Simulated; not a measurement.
# Pb5S5, r2SCAN: a self-consistent calculation at fixed positions

Program: an electronic-structure code (development build), plane waves with its own PAW datasets. The cell is a slab in vacuum. It was generated, and needn't be a real material.

## Input

Lengths are in Å, energies in eV and positions fractional. Keys for the starting density, mixing and convergence are left out.

```yaml
crystal:
  lattice:
    - [4.162777, 0.0, 0.0]
    - [1.822593, -3.533834, 0.0]
    - [0.0, 0.0, 31.83410739]
  atoms:
    - { symbol: Pb, position: [0.253555, 0.254265, 0.32506705] }
    - { symbol: Pb, position: [0.60143, 0.589217, 0.42364694] }
    - { symbol: Pb, position: [0.989924, 0.883162, 0.53026849] }
    - { symbol: Pb, position: [0.314498, 0.277211, 0.6297552] }
    - { symbol: Pb, position: [0.668973, 0.572074, 0.73299079] }
    - { symbol: S, position: [0.585036, 0.615617, 0.26700922] }
    - { symbol: S, position: [0.940019, 0.891475, 0.37135161] }
    - { symbol: S, position: [0.284327, 0.259674, 0.47644999] }
    - { symbol: S, position: [0.59642, 0.558051, 0.57519194] }
    - { symbol: S, position: [0.943668, 0.928773, 0.68260825] }
kpoints:
  mp_grid: { grid: [5, 5, 1], shift: [0.0, 0.5, 0.0] }
magnetization:
  spin_polarized: false
scf:
  occupations: { method: gaussian, width: 0.0416 }
  lower_state_search: "off"
hamiltonian:
  pseudopotentials: { kind: paw }
  xc: r2scan
efield:
  axis: 3
  dipole_correction: true
  amplitude: 0.137
basis:
  ecutwfc: 500
```

## Result

- Free energy: -64135.9893 eV per cell, -6413.5989 eV per atom (its zero depends on the PAW datasets)
- Energy extrapolated to zero smearing: -64135.9872 eV per cell
- Valence electrons: 100
- k-points at the start of the run: 13
- Spin: not polarised

Electrons near each atom are the smooth valence density's integral over a sphere (radii in Å: Pb 1.40, S 1.32). The spheres may overlap, only waves up to 11 Å⁻¹ are summed, and the values aren't ionic charges.

| Atom | Electrons |
|---|---|
| Pb 1 | 11.87 |
| Pb 2 | 11.91 |
| Pb 3 | 11.96 |
| Pb 4 | 11.94 |
| Pb 5 | 11.89 |
| S 6 | 4.97 |
| S 7 | 5.36 |
| S 8 | 5.32 |
| S 9 | 5.39 |
| S 10 | 5.30 |

Long-wave Fourier components of the smooth valence density, as its integral over the cell times exp(-iG·r), in electrons:

| h k l | d, Å | Re | Im |
|---|---|---|---|
| 0 0 1 | 31.834 | -61.7 | 4.76 |
| 0 0 2 | 15.917 | -2.52 | 0.23 |
| 0 0 3 | 10.611 | 19.8 | -4.75 |
| 0 0 4 | 7.958 | 1.64 | -1.50 |
| 0 0 5 | 6.367 | -9.41 | 7.76 |
| 0 0 6 | 5.306 | -3.22 | -1.76 |
| 0 0 7 | 4.548 | 6.54 | -5.73 |
| 0 0 8 | 3.979 | 1.93 | -2.32 |
| 1 0 0 | 3.700 | -6.39 | -0.63 |
| 1 0 1 | 3.675 | -6.54 | 4.23 |
| 1 0 -1 | 3.675 | 7.77 | 2.92 |
| 1 0 2 | 3.604 | 5.18 | -5.46 |
| 1 0 -2 | 3.604 | 8.37 | -0.30 |
| 0 0 9 | 3.537 | -0.96 | 19.5 |

This state isn't known to be the ground state.
